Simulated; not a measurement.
# Sm2B2Pd6, a composed functional: a self-consistent calculation at fixed positions

Program: an electronic-structure code (development build), plane waves with its own PAW datasets. The cell is strained, with displaced atoms. It was generated, and needn't be a real material.

## Input

Lengths are in Å, energies in eV and positions fractional. Keys for the starting density, mixing and convergence are left out.

```yaml
crystal:
  lattice:
    - [8.03021, -0.001391, -0.004574]
    - [-0.000696, 4.015792, -0.002215]
    - [-0.002287, -0.002215, 4.014524]
  atoms:
    - { symbol: Sm, position: [0.996523, 0.993992, 0.980777] }
    - { symbol: Sm, position: [0.492788, 0.018139, 0.992934] }
    - { symbol: B, position: [0.250839, 0.512799, 0.502294] }
    - { symbol: B, position: [0.741211, 0.485164, 0.512937] }
    - { symbol: Pd, position: [0.99813, 0.506762, 0.49908] }
    - { symbol: Pd, position: [0.504702, 0.504691, 0.516082] }
    - { symbol: Pd, position: [0.250215, 0.984827, 0.517605] }
    - { symbol: Pd, position: [0.747262, 0.987952, 0.523138] }
    - { symbol: Pd, position: [0.237555, 0.464144, 0.021905] }
    - { symbol: Pd, position: [0.747124, 0.497248, 0.981883] }
kpoints:
  mp_grid: { grid: [3, 5, 5], shift: [0.0, 0.5, 0.5] }
magnetization:
  spin_polarized: false
scf:
  occupations: { method: fermi_dirac, width: 0.0193 }
  lower_state_search: standard
hamiltonian:
  pseudopotentials: { kind: paw }
  xc: { exchange: r2scan, correlation: pbe }
basis:
  ecutwfc: 500
```

## Result

- Free energy: -58729.8981 eV per cell, -5872.9898 eV per atom (its zero depends on the PAW datasets)
- Energy extrapolated to zero smearing: -58729.8905 eV per cell
- Valence electrons: 146
- k-points at the start of the run: 38
- Spin: not polarised

Electrons near each atom are the smooth valence density's integral over a sphere (radii in Å: Sm 1.40, B 1.15, Pd 1.40). The spheres may overlap, only waves up to 11 Å⁻¹ are summed, and the values aren't ionic charges.

| Atom | Electrons |
|---|---|
| Sm 1 | 14.12 |
| Sm 2 | 14.09 |
| B 3 | 3.88 |
| B 4 | 4.02 |
| Pd 5 | 17.94 |
| Pd 6 | 18.05 |
| Pd 7 | 18.01 |
| Pd 8 | 17.99 |
| Pd 9 | 17.99 |
| Pd 10 | 18.02 |

Long-wave Fourier components of the smooth valence density, as its integral over the cell times exp(-iG·r), in electrons:

| h k l | d, Å | Re | Im |
|---|---|---|---|
| 1 0 0 | 8.030 | 0.56 | 0.40 |
| 0 1 0 | 4.016 | -9.61 | -0.83 |
| 2 0 0 | 4.015 | -9.70 | -2.35 |
| 0 0 1 | 4.014 | -9.83 | 6.61 |
| 1 0 -1 | 3.592 | 4.96 | 0.20 |
| 1 -1 0 | 3.592 | 1.37 | -2.61 |
| 1 1 0 | 3.591 | -3.04 | 0.36 |
| 1 0 1 | 3.589 | -2.93 | -1.49 |
| 0 1 -1 | 2.841 | -2.20 | -9.26 |
| 2 0 -1 | 2.841 | -3.07 | 0.16 |
| 2 -1 0 | 2.840 | -3.40 | 2.46 |
| 2 1 0 | 2.839 | -4.02 | 4.32 |
| 0 1 1 | 2.838 | -3.37 | -2.75 |
| 2 0 1 | 2.837 | -3.35 | -0.45 |

This state isn't known to be the ground state.
